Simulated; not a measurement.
# LaMnSb, a composed functional: a self-consistent calculation at fixed positions

Program: an electronic-structure code (development build), plane waves with its own PAW datasets. The cell is a known structure type with other elements put in, then strained and with its atoms displaced. It was generated, and needn't be a real material.

## Input

Lengths are in Å, energies in eV and positions fractional. Keys for the starting density, mixing and convergence are left out.

```yaml
crystal:
  lattice:
    - [-0.039362, 3.535486, 3.545682]
    - [3.571479, -0.045935, 3.552255]
    - [3.532224, 3.502804, -0.00668]
  atoms:
    - { symbol: La, position: [0.213363, 0.260969, 0.271286] }
    - { symbol: Mn, position: [0.512601, 0.464711, 0.508362] }
    - { symbol: Sb, position: [0.041771, 0.98615, 0.947381] }
kpoints:
  mp_grid: { grid: [4, 4, 5], shift: [0.0, 0.5, 0.5] }
magnetization:
  spin_polarized: false
scf:
  occupations: { method: fermi_dirac }
  lower_state_search: "off"
hamiltonian:
  pseudopotentials: { kind: paw }
  xc: { exchange: r2scan, correlation: pbe }
basis:
  ecutwfc: 500
```

## Result

- Free energy: -16662.8223 eV per cell, -5554.2741 eV per atom (its zero depends on the PAW datasets)
- Energy extrapolated to zero smearing: -16662.7851 eV per cell
- Valence electrons: 41
- k-points at the start of the run: 40
- Spin: not polarised

Electrons near each atom are the smooth valence density's integral over a sphere (radii in Å: La 1.40, Mn 1.40, Sb 1.40). The spheres may overlap, only waves up to 11 Å⁻¹ are summed, and the values aren't ionic charges.

| Atom | Electrons |
|---|---|
| La 1 | 8.37 |
| Mn 2 | 14.02 |
| Sb 3 | 13.23 |

Long-wave Fourier components of the smooth valence density, as its integral over the cell times exp(-iG·r), in electrons:

| h k l | d, Å | Re | Im |
|---|---|---|---|
| 0 1 0 | 4.140 | -1.21 | -7.83 |
| 1 0 0 | 4.130 | 0.06 | -7.86 |
| 0 0 1 | 4.080 | -2.48 | -1.70 |
| 1 1 1 | 4.070 | -1.30 | 6.61 |
| 0 1 1 | 3.571 | 15.4 | 7.12 |
| 1 1 0 | 3.552 | 16.1 | -0.98 |
| 1 0 1 | 3.541 | 16.2 | -1.31 |
| 1 -1 0 | 2.543 | 18.9 | -4.54 |
| 1 0 -1 | 2.518 | 18.1 | -3.46 |
| 1 2 1 | 2.518 | 19.0 | 4.55 |
| 0 1 -1 | 2.513 | 18.9 | 0.90 |
| 2 1 1 | 2.503 | 19.4 | 0.00 |
| 1 1 2 | 2.487 | 18.4 | 3.52 |
| 0 2 1 | 2.164 | -1.43 | 1.68 |

This state isn't known to be the ground state.
